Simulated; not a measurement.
# Na2S10Ge2Ta2, r2SCAN: a self-consistent calculation at fixed positions

Program: an electronic-structure code (development build), plane waves with its own PAW datasets. The cell is a known structure type with other elements put in, at an estimated volume. It was generated, and needn't be a real material.

## Input

Lengths are in Å, energies in eV and positions fractional. Keys for the starting density, mixing and convergence are left out.

```yaml
crystal:
  lattice:
    - [4.037607, 5.260748, 0.0]
    - [4.037607, -5.260748, 0.0]
    - [3.667124, 0.0, -7.947305]
  atoms:
    - { symbol: Na, position: [0.321, 0.679, 0.25] }
    - { symbol: Na, position: [0.679, 0.321, 0.75] }
    - { symbol: S, position: [0.062, 0.938, 0.25] }
    - { symbol: S, position: [0.938, 0.062, 0.75] }
    - { symbol: Ge, position: [0.3183, 0.6817, 0.75] }
    - { symbol: Ge, position: [0.6817, 0.3183, 0.25] }
    - { symbol: S, position: [0.641, 0.741, 0.594] }
    - { symbol: S, position: [0.259, 0.359, 0.906] }
    - { symbol: S, position: [0.359, 0.259, 0.406] }
    - { symbol: S, position: [0.741, 0.641, 0.094] }
    - { symbol: Ta, position: [0.0, 0.0, 0.0] }
    - { symbol: Ta, position: [0.0, 0.0, 0.5] }
    - { symbol: S, position: [0.294, 0.894, 0.89] }
    - { symbol: S, position: [0.106, 0.706, 0.61] }
    - { symbol: S, position: [0.706, 0.106, 0.11] }
    - { symbol: S, position: [0.894, 0.294, 0.39] }
kpoints:
  mp_grid: { grid: [3, 3, 3], shift: [0.0, 0.0, 0.0] }
magnetization:
  spin_polarized: false
scf:
  occupations: { method: fermi_dirac }
  lower_state_search: "off"
hamiltonian:
  pseudopotentials: { kind: paw }
  xc: r2scan
basis:
  ecutwfc: 500
```

## Result

- Free energy: -40539.6932 eV per cell, -2533.7308 eV per atom (its zero depends on the PAW datasets)
- Energy extrapolated to zero smearing: -40539.6765 eV per cell
- Valence electrons: 132
- k-points at the start of the run: 10
- Spin: not polarised

Electrons near each atom are the smooth valence density's integral over a sphere (radii in Å: Na 1.40, S 1.32, Ge 1.40, Ta 1.40). The spheres may overlap, only waves up to 11 Å⁻¹ are summed, and the values aren't ionic charges.

| Atom | Electrons |
|---|---|
| Na 1 | 8.24 |
| Na 2 | 8.24 |
| S 3 | 5.64 |
| S 4 | 5.64 |
| Ge 5 | 13.91 |
| Ge 6 | 13.91 |
| S 7 | 5.62 |
| S 8 | 5.62 |
| S 9 | 5.62 |
| S 10 | 5.62 |
| Ta 11 | 11.67 |
| Ta 12 | 11.67 |
| S 13 | 5.65 |
| S 14 | 5.65 |
| S 15 | 5.65 |
| S 16 | 5.65 |

Long-wave Fourier components of the smooth valence density, as its integral over the cell times exp(-iG·r), in electrons:

| h k l | d, Å | Re | Im |
|---|---|---|---|
| 0 1 0 | 6.016 | 11.2 | 0.00 |
| 1 0 0 | 6.016 | 11.2 | 0.00 |
| 0 1 1 | 5.864 | -11.9 | 0.00 |
| 1 0 1 | 5.864 | 11.9 | 0.00 |
| 1 -1 0 | 5.261 | 1.13 | 0.00 |
| 1 -1 1 | 4.387 | -10.4 | 0.00 |
| 1 -1 -1 | 4.387 | 10.4 | 0.00 |
| 0 1 -1 | 4.158 | 15.4 | 0.00 |
| 1 0 -1 | 4.158 | -15.4 | 0.00 |
| 0 1 2 | 4.010 | 39.0 | 0.00 |
| 1 0 2 | 4.010 | 39.0 | 0.00 |
| 0 0 2 | 3.974 | -18.7 | 0.00 |
| 1 1 0 | 3.666 | 53.1 | 0.00 |
| 1 1 2 | 3.531 | -25.1 | 0.00 |

This state isn't known to be the ground state.
